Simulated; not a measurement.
# CdNi5, r2SCAN: a self-consistent calculation at fixed positions

Program: an electronic-structure code (development build), plane waves with its own PAW datasets. The cell is a known structure type with other elements put in, then strained and with its atoms displaced. It was generated, and needn't be a real material.

## Input

Lengths are in Å, energies in eV and positions fractional. Keys for the starting density, mixing and convergence are left out.

```yaml
crystal:
  lattice:
    - [2.479326, 4.27246, 0.00431]
    - [-2.5069, 4.28838, -0.011004]
    - [0.011894, -0.003002, 3.870938]
  atoms:
    - { symbol: Cd, position: [0.991876, 0.006829, 0.965538] }
    - { symbol: Ni, position: [0.325257, 0.321841, 0.986913] }
    - { symbol: Ni, position: [0.696141, 0.669744, 0.022147] }
    - { symbol: Ni, position: [0.49139, 0.514, 0.496331] }
    - { symbol: Ni, position: [0.495146, 0.990415, 0.514766] }
    - { symbol: Ni, position: [0.990923, 0.505748, 0.5103] }
kpoints:
  mp_grid: { grid: [4, 4, 5], shift: [0.5, 0.0, 0.5] }
magnetization:
  spin_polarized: false
scf:
  occupations: { method: fermi_dirac }
  lower_state_search: "off"
hamiltonian:
  pseudopotentials: { kind: paw }
  xc: r2scan
basis:
  ecutwfc: 500
```

## Result

- Free energy: -37492.9999 eV per cell, -6248.8333 eV per atom (its zero depends on the PAW datasets)
- Energy extrapolated to zero smearing: -37492.8489 eV per cell
- Valence electrons: 110
- k-points at the start of the run: 40
- Spin: not polarised

Electrons near each atom are the smooth valence density's integral over a sphere (radii in Å: Cd 1.40, Ni 1.38). The spheres may overlap, only waves up to 11 Å⁻¹ are summed, and the values aren't ionic charges.

| Atom | Electrons |
|---|---|
| Cd 1 | 18.65 |
| Ni 2 | 17.77 |
| Ni 3 | 17.82 |
| Ni 4 | 17.73 |
| Ni 5 | 17.82 |
| Ni 6 | 17.88 |

Long-wave Fourier components of the smooth valence density, as its integral over the cell times exp(-iG·r), in electrons:

| h k l | d, Å | Re | Im |
|---|---|---|---|
| 0 1 0 | 4.321 | -13.6 | 1.80 |
| 1 0 0 | 4.297 | -11.6 | 1.23 |
| 1 1 0 | 4.280 | -19.0 | -1.33 |
| 0 0 1 | 3.871 | -0.03 | 4.51 |
| 0 1 -1 | 2.892 | 11.3 | -7.33 |
| 1 0 1 | 2.882 | 18.2 | 4.50 |
| 0 1 1 | 2.874 | 16.5 | 0.50 |
| 1 1 -1 | 2.873 | 11.3 | 1.82 |
| 1 0 -1 | 2.869 | 13.0 | -1.21 |
| 1 1 1 | 2.869 | 6.96 | 3.77 |
| 1 -1 0 | 2.493 | 23.6 | -0.24 |
| 1 2 0 | 2.483 | 23.5 | -1.29 |
| 2 1 0 | 2.470 | 22.6 | -1.57 |
| 0 2 0 | 2.160 | 30.3 | -2.95 |

This state isn't known to be the ground state.
